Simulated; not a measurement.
# Os8Zr4, a composed functional: a self-consistent calculation at fixed positions

Program: an electronic-structure code (development build), plane waves with its own PAW datasets. The cell is a slab in vacuum. It was generated, and needn't be a real material.

## Input

Lengths are in Å, energies in eV and positions fractional. Keys for the starting density, mixing and convergence are left out.

```yaml
crystal:
  lattice:
    - [8.651241, 0.0, 0.0]
    - [0.023897, 5.381727, 0.0]
    - [0.0, 0.0, 19.99375812]
  atoms:
    - { symbol: Os, position: [0.243924, 0.745724, 0.42513268] }
    - { symbol: Os, position: [0.741373, 0.989367, 0.46318512] }
    - { symbol: Os, position: [0.252976, 0.982842, 0.5323213] }
    - { symbol: Os, position: [0.750212, 0.753339, 0.57486732] }
    - { symbol: Os, position: [0.235506, 0.487888, 0.53066208] }
    - { symbol: Os, position: [0.736265, 0.489119, 0.46276549] }
    - { symbol: Zr, position: [0.04915, 0.248868, 0.43091336] }
    - { symbol: Zr, position: [0.553469, 0.23438, 0.57139344] }
    - { symbol: Zr, position: [0.436895, 0.241908, 0.42556843] }
    - { symbol: Zr, position: [0.940339, 0.243245, 0.57160043] }
    - { symbol: Os, position: [0.997262, 0.749246, 0.496036] }
    - { symbol: Os, position: [0.50555, 0.74817, 0.50724296] }
kpoints:
  mp_grid: { grid: [2, 4, 1], shift: [0.5, 0.5, 0.0] }
magnetization:
  spin_polarized: false
scf:
  occupations: { method: fermi_dirac }
  lower_state_search: "off"
hamiltonian:
  pseudopotentials: { kind: paw }
  xc: { exchange: r2scan, correlation: pbe }
efield:
  axis: 3
  dipole_correction: true
  amplitude: 0.235
basis:
  ecutwfc: 500
```

## Result

- Free energy: -107928.4510 eV per cell, -8994.0376 eV per atom (its zero depends on the PAW datasets)
- Energy extrapolated to zero smearing: -107928.2733 eV per cell
- Valence electrons: 176
- k-points at the start of the run: 4
- Spin: not polarised

Electrons near each atom are the smooth valence density's integral over a sphere (radii in Å: Os 1.40, Zr 1.40). The spheres may overlap, only waves up to 11 Å⁻¹ are summed, and the values aren't ionic charges.

| Atom | Electrons |
|---|---|
| Os 1 | 14.88 |
| Os 2 | 14.88 |
| Os 3 | 14.93 |
| Os 4 | 14.85 |
| Os 5 | 14.91 |
| Os 6 | 14.82 |
| Zr 7 | 9.86 |
| Zr 8 | 9.81 |
| Zr 9 | 9.78 |
| Zr 10 | 9.79 |
| Os 11 | 14.95 |
| Os 12 | 14.98 |

Long-wave Fourier components of the smooth valence density, as its integral over the cell times exp(-iG·r), in electrons:

| h k l | d, Å | Re | Im |
|---|---|---|---|
| 0 0 1 | 19.994 | -164 | -0.89 |
| 0 0 2 | 9.997 | 131 | 1.43 |
| 1 0 0 | 8.651 | -0.21 | 0.82 |
| 1 0 1 | 7.940 | -6.98 | -1.11 |
| 1 0 -1 | 7.940 | 7.21 | -0.09 |
| 0 0 3 | 6.665 | -87.0 | -1.48 |
| 1 0 2 | 6.542 | 10.2 | 1.08 |
| 1 0 -2 | 6.542 | -9.97 | -1.09 |
| 0 1 0 | 5.382 | 1.48 | 16.9 |
| 1 0 3 | 5.280 | -7.28 | -0.86 |
| 1 0 -3 | 5.280 | 6.49 | 2.63 |
| 0 1 1 | 5.197 | -1.72 | -16.5 |
| 0 1 -1 | 5.197 | -0.83 | -18.0 |
| 0 0 4 | 4.998 | 43.5 | 1.13 |

This state isn't known to be the ground state.
